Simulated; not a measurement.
# La2Se4V2O2, PBE: a self-consistent calculation at fixed positions

Program: an electronic-structure code (development build), plane waves with its own PAW datasets. The cell is strained, with displaced atoms. It was generated, and needn't be a real material.

## Input

Lengths are in Å, energies in eV and positions fractional. Keys for the starting density, mixing and convergence are left out.

```yaml
crystal:
  lattice:
    - [0.006232, 3.902776, -0.012806]
    - [5.818468, -1.941995, 0.018737]
    - [0.010295, 0.027849, -8.47423]
  atoms:
    - { symbol: La, position: [0.317294, 0.452857, 0.792048] }
    - { symbol: La, position: [0.684165, 0.53237, 0.175861] }
    - { symbol: Se, position: [0.915147, 0.912055, 0.804742] }
    - { symbol: Se, position: [0.053091, 0.096881, 0.199586] }
    - { symbol: Se, position: [0.689652, 0.290275, 0.543393] }
    - { symbol: Se, position: [0.361154, 0.747449, 0.494443] }
    - { symbol: V, position: [0.490097, 0.041354, 0.991476] }
    - { symbol: V, position: [0.990859, 0.981065, 0.509195] }
    - { symbol: O, position: [0.669146, 0.314832, 0.932792] }
    - { symbol: O, position: [0.366584, 0.689618, 0.056681] }
kpoints:
  mp_grid: { grid: [5, 3, 2], shift: [0.0, 0.5, 0.0] }
magnetization:
  spin_polarized: false
scf:
  occupations: { method: fermi_dirac }
  lower_state_search: "off"
hamiltonian:
  pseudopotentials: { kind: paw }
  xc: pbe
basis:
  ecutwfc: 420
```

## Result

- Free energy: -41347.4118 eV per cell, -4134.7412 eV per atom (its zero depends on the PAW datasets)
- Energy extrapolated to zero smearing: -41347.2293 eV per cell
- Valence electrons: 124
- k-points at the start of the run: 16
- Spin: not polarised

Electrons near each atom are the smooth valence density's integral over a sphere (radii in Å: La 1.40, Se 1.40, V 1.40, O 0.95). The spheres may overlap, only waves up to 11 Å⁻¹ are summed, and the values aren't ionic charges.

| Atom | Electrons |
|---|---|
| La 1 | 8.32 |
| La 2 | 8.38 |
| Se 3 | 15.16 |
| Se 4 | 15.12 |
| Se 5 | 15.12 |
| Se 6 | 15.21 |
| V 7 | 12.98 |
| V 8 | 12.23 |
| O 9 | 5.87 |
| O 10 | 5.72 |

Long-wave Fourier components of the smooth valence density, as its integral over the cell times exp(-iG·r), in electrons:

| h k l | d, Å | Re | Im |
|---|---|---|---|
| 0 0 1 | 8.474 | -2.53 | 5.80 |
| 0 1 0 | 5.822 | 22.4 | -2.44 |
| 0 1 -1 | 4.800 | 4.88 | -4.58 |
| 0 1 1 | 4.796 | -1.06 | -4.52 |
| 0 0 2 | 4.237 | 21.9 | -6.91 |
| 1 0 0 | 3.704 | -0.52 | 4.83 |
| 1 -1 0 | 3.697 | 6.92 | 0.49 |
| 0 1 -2 | 3.427 | 10.2 | -0.77 |
| 0 1 2 | 3.424 | -3.04 | 5.93 |
| 1 0 1 | 3.401 | -13.1 | -2.41 |
| 1 -1 1 | 3.397 | 7.07 | -4.32 |
| 1 0 -1 | 3.386 | 1.37 | 1.35 |
| 1 -1 -1 | 3.380 | 3.88 | -0.87 |
| 0 2 0 | 2.911 | 3.85 | 3.04 |

This state isn't known to be the ground state.
